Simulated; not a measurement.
# O7Ca2Ta2La, a composed functional: a self-consistent calculation at fixed positions

Program: an electronic-structure code (development build), plane waves with its own PAW datasets. The cell is a known structure type with other elements put in, then strained and with its atoms displaced. It was generated, and needn't be a real material.

## Input

Lengths are in Å, energies in eV and positions fractional. Keys for the starting density, mixing and convergence are left out.

```yaml
crystal:
  lattice:
    - [-0.002256, 4.014362, -0.153582]
    - [4.117491, -0.002256, 0.010591]
    - [2.031863, 2.379522, -10.380621]
  atoms:
    - { symbol: O, position: [0.281929, 0.268586, 0.420038] }
    - { symbol: O, position: [0.729618, 0.705237, 0.575567] }
    - { symbol: O, position: [0.49185, 0.514456, 0.998209] }
    - { symbol: Ca, position: [0.753218, 0.25594, 0.495017] }
    - { symbol: Ca, position: [0.264326, 0.748927, 0.501343] }
    - { symbol: O, position: [0.653862, 0.081992, 0.804989] }
    - { symbol: O, position: [0.09391, 0.611457, 0.803595] }
    - { symbol: O, position: [0.414391, 0.906132, 0.197634] }
    - { symbol: O, position: [0.909107, 0.427747, 0.181909] }
    - { symbol: Ta, position: [0.370482, 0.419997, 0.218257] }
    - { symbol: Ta, position: [0.638208, 0.613632, 0.772032] }
    - { symbol: La, position: [0.025247, 0.982273, 0.005371] }
kpoints:
  mp_grid: { grid: [5, 5, 2], shift: [0.5, 0.0, 0.0] }
magnetization:
  spin_polarized: false
scf:
  occupations: { method: fermi_dirac }
  lower_state_search: "off"
hamiltonian:
  pseudopotentials: { kind: paw }
  xc: { exchange: r2scan, correlation: pbe }
basis:
  ecutwfc: 500
```

## Result

- Free energy: -33785.7578 eV per cell, -2815.4798 eV per atom (its zero depends on the PAW datasets)
- Energy extrapolated to zero smearing: -33785.5982 eV per cell
- Valence electrons: 99
- k-points at the start of the run: 26
- Spin: not polarised

Electrons near each atom are the smooth valence density's integral over a sphere (radii in Å: O 0.95, Ca 1.40, Ta 1.40, La 1.40). The spheres may overlap, only waves up to 11 Å⁻¹ are summed, and the values aren't ionic charges.

| Atom | Electrons |
|---|---|
| O 1 | 5.87 |
| O 2 | 5.89 |
| O 3 | 5.67 |
| Ca 4 | 9.02 |
| Ca 5 | 9.00 |
| O 6 | 5.73 |
| O 7 | 5.78 |
| O 8 | 5.76 |
| O 9 | 5.79 |
| Ta 10 | 11.45 |
| Ta 11 | 11.45 |
| La 12 | 8.02 |

Long-wave Fourier components of the smooth valence density, as its integral over the cell times exp(-iG·r), in electrons:

| h k l | d, Å | Re | Im |
|---|---|---|---|
| 0 0 1 | 10.287 | -0.93 | -0.35 |
| 0 0 2 | 5.144 | -0.41 | -1.49 |
| 0 1 0 | 4.041 | -15.4 | 3.85 |
| 0 1 1 | 4.034 | -14.5 | 2.46 |
| 1 0 1 | 3.988 | -16.8 | 0.87 |
| 1 0 0 | 3.879 | -11.3 | 0.74 |
| 1 0 2 | 3.577 | 11.3 | -1.86 |
| 0 1 -1 | 3.538 | 13.0 | 0.29 |
| 0 1 2 | 3.522 | 15.0 | 0.78 |
| 0 0 3 | 3.429 | -28.2 | -2.54 |
| 1 0 -1 | 3.352 | 16.8 | -2.29 |
| 1 0 3 | 2.983 | 3.81 | -3.94 |
| 0 1 -2 | 2.918 | 1.83 | -3.61 |
| 0 1 3 | 2.903 | 1.30 | -0.89 |

This state isn't known to be the ground state.
